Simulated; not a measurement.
# Be2N2, r2SCAN: a self-consistent calculation at fixed positions

Program: an electronic-structure code (development build), plane waves with its own PAW datasets. The cell is a known structure type with other elements put in, at an estimated volume. It was generated, and needn't be a real material.

## Input

Lengths are in Å, energies in eV and positions fractional. Keys for the starting density, mixing and convergence are left out.

```yaml
crystal:
  lattice:
    - [2.803286, 0.0, 0.0]
    - [-1.401643, 2.427722, 0.0]
    - [0.0, 0.0, 4.485618]
  atoms:
    - { symbol: Be, position: [0.33333, 0.66667, 0.0] }
    - { symbol: Be, position: [0.66666, 0.33333, 0.5] }
    - { symbol: "N", position: [0.33333, 0.66667, 0.385] }
    - { symbol: "N", position: [0.66666, 0.33333, 0.885] }
kpoints:
  mp_grid: { grid: [7, 7, 4], shift: [0.0, 0.0, 0.0] }
magnetization:
  spin_polarized: false
scf:
  occupations: { method: fermi_dirac }
  lower_state_search: "off"
hamiltonian:
  pseudopotentials: { kind: paw }
  xc: r2scan
basis:
  ecutwfc: 500
```

## Result

- Free energy: -956.7234 eV per cell, -239.1808 eV per atom (its zero depends on the PAW datasets)
- Energy extrapolated to zero smearing: -956.6758 eV per cell
- Valence electrons: 14
- k-points at the start of the run: 24
- Spin: not polarised

Electrons near each atom are the smooth valence density's integral over a sphere (radii in Å: Be 1.31, N 1.02). The spheres may overlap, only waves up to 11 Å⁻¹ are summed, and the values aren't ionic charges.

| Atom | Electrons |
|---|---|
| Be 1 | 3.71 |
| Be 2 | 3.71 |
| N 3 | 4.93 |
| N 4 | 4.93 |

Long-wave Fourier components of the smooth valence density, as its integral over the cell times exp(-iG·r), in electrons:

| h k l | d, Å | Re | Im |
|---|---|---|---|
| 0 1 0 | 2.428 | -3.06 | 0.00 |
| 1 0 0 | 2.428 | -3.06 | 0.00 |
| 1 -1 0 | 2.428 | -3.06 | 0.00 |
| 0 0 2 | 2.243 | 1.04 | 5.01 |
| 0 1 1 | 2.135 | 2.65 | -2.75 |
| 0 1 -1 | 2.135 | -2.65 | -2.75 |
| 1 0 1 | 2.135 | -2.65 | 2.75 |
| 1 0 -1 | 2.135 | 2.65 | 2.75 |
| 1 -1 1 | 2.135 | 2.65 | -2.75 |
| 1 -1 -1 | 2.135 | -2.65 | -2.75 |
| 0 1 2 | 1.647 | -0.17 | -1.33 |
| 0 1 -2 | 1.647 | -0.17 | 1.33 |
| 1 0 2 | 1.647 | -0.17 | -1.33 |
| 1 0 -2 | 1.647 | -0.17 | 1.33 |

This state isn't known to be the ground state.
